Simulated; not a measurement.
# ZrB12, a composed functional: a self-consistent calculation at fixed positions

Program: an electronic-structure code (development build), plane waves with its own PAW datasets. The cell is a known structure type with other elements put in, at an estimated volume, with no exact symmetry. It was generated, and needn't be a real material.

## Input

Lengths are in Å, energies in eV and positions fractional. Keys for the starting density, mixing and convergence are left out.

```yaml
crystal:
  lattice:
    - [0.12876277, 3.83434529, 3.83295243]
    - [3.76401495, 0.16229465, 3.79942054]
    - [3.73812192, 3.77492136, 0.18818669]
  atoms:
    - { symbol: Zr, position: [0.013862, 0.004808, 0.999463] }
    - { symbol: B, position: [0.841317, 0.461883, 0.476869] }
    - { symbol: B, position: [0.890623, 0.510954, 0.127777] }
    - { symbol: B, position: [0.458594, 0.831354, 0.161563] }
    - { symbol: B, position: [0.500504, 0.85314, 0.503224] }
    - { symbol: B, position: [0.151543, 0.457937, 0.513684] }
    - { symbol: B, position: [0.451346, 0.180963, 0.526304] }
    - { symbol: B, position: [0.520291, 0.134814, 0.863659] }
    - { symbol: B, position: [0.172697, 0.480675, 0.840323] }
    - { symbol: B, position: [0.167241, 0.867527, 0.518062] }
    - { symbol: B, position: [0.473885, 0.494309, 0.862946] }
    - { symbol: B, position: [0.489166, 0.46463, 0.185442] }
    - { symbol: B, position: [0.815038, 0.180252, 0.470433] }
kpoints:
  mp_grid: { grid: [4, 4, 4], shift: [0.0, 0.5, 0.0] }
magnetization:
  spin_polarized: false
scf:
  occupations: { method: fermi_dirac }
  lower_state_search: "off"
hamiltonian:
  pseudopotentials: { kind: paw }
  xc: { exchange: { slater: 0.64, b88: 0.36 }, correlation: vwn5 }
basis:
  ecutwfc: 420
```

## Result

- Free energy: -5978.8641 eV per cell, -459.9126 eV per atom (its zero depends on the PAW datasets)
- Energy extrapolated to zero smearing: -5978.8359 eV per cell
- Valence electrons: 48
- k-points at the start of the run: 32
- Spin: not polarised

Electrons near each atom are the smooth valence density's integral over a sphere (radii in Å: Zr 1.40, B 1.15). The spheres may overlap, only waves up to 11 Å⁻¹ are summed, and the values aren't ionic charges.

| Atom | Electrons |
|---|---|
| Zr 1 | 10.09 |
| B 2 | 3.54 |
| B 3 | 3.62 |
| B 4 | 3.44 |
| B 5 | 3.29 |
| B 6 | 3.52 |
| B 7 | 3.89 |
| B 8 | 3.49 |
| B 9 | 3.72 |
| B 10 | 3.31 |
| B 11 | 3.39 |
| B 12 | 3.54 |
| B 13 | 3.56 |

Long-wave Fourier components of the smooth valence density, as its integral over the cell times exp(-iG·r), in electrons:

| h k l | d, Å | Re | Im |
|---|---|---|---|
| 1 1 1 | 4.468 | 2.65 | -0.14 |
| 1 0 0 | 4.266 | 2.68 | -2.49 |
| 0 1 0 | 4.217 | 2.69 | -2.24 |
| 0 0 1 | 4.178 | 2.99 | -0.10 |
| 1 0 1 | 3.718 | 7.19 | -0.85 |
| 1 1 0 | 3.715 | 5.86 | -0.82 |
| 0 1 1 | 3.683 | 6.02 | 1.37 |
| 2 1 1 | 2.708 | 1.01 | -0.94 |
| 1 2 1 | 2.670 | 1.31 | -1.60 |
| 1 1 2 | 2.651 | 1.13 | -0.69 |
| 1 -1 0 | 2.583 | 1.13 | -0.11 |
| 1 0 -1 | 2.564 | 1.61 | -0.35 |
| 0 1 -1 | 2.554 | 1.62 | 0.34 |
| 2 2 1 | 2.308 | 6.19 | -0.11 |

This state isn't known to be the ground state.
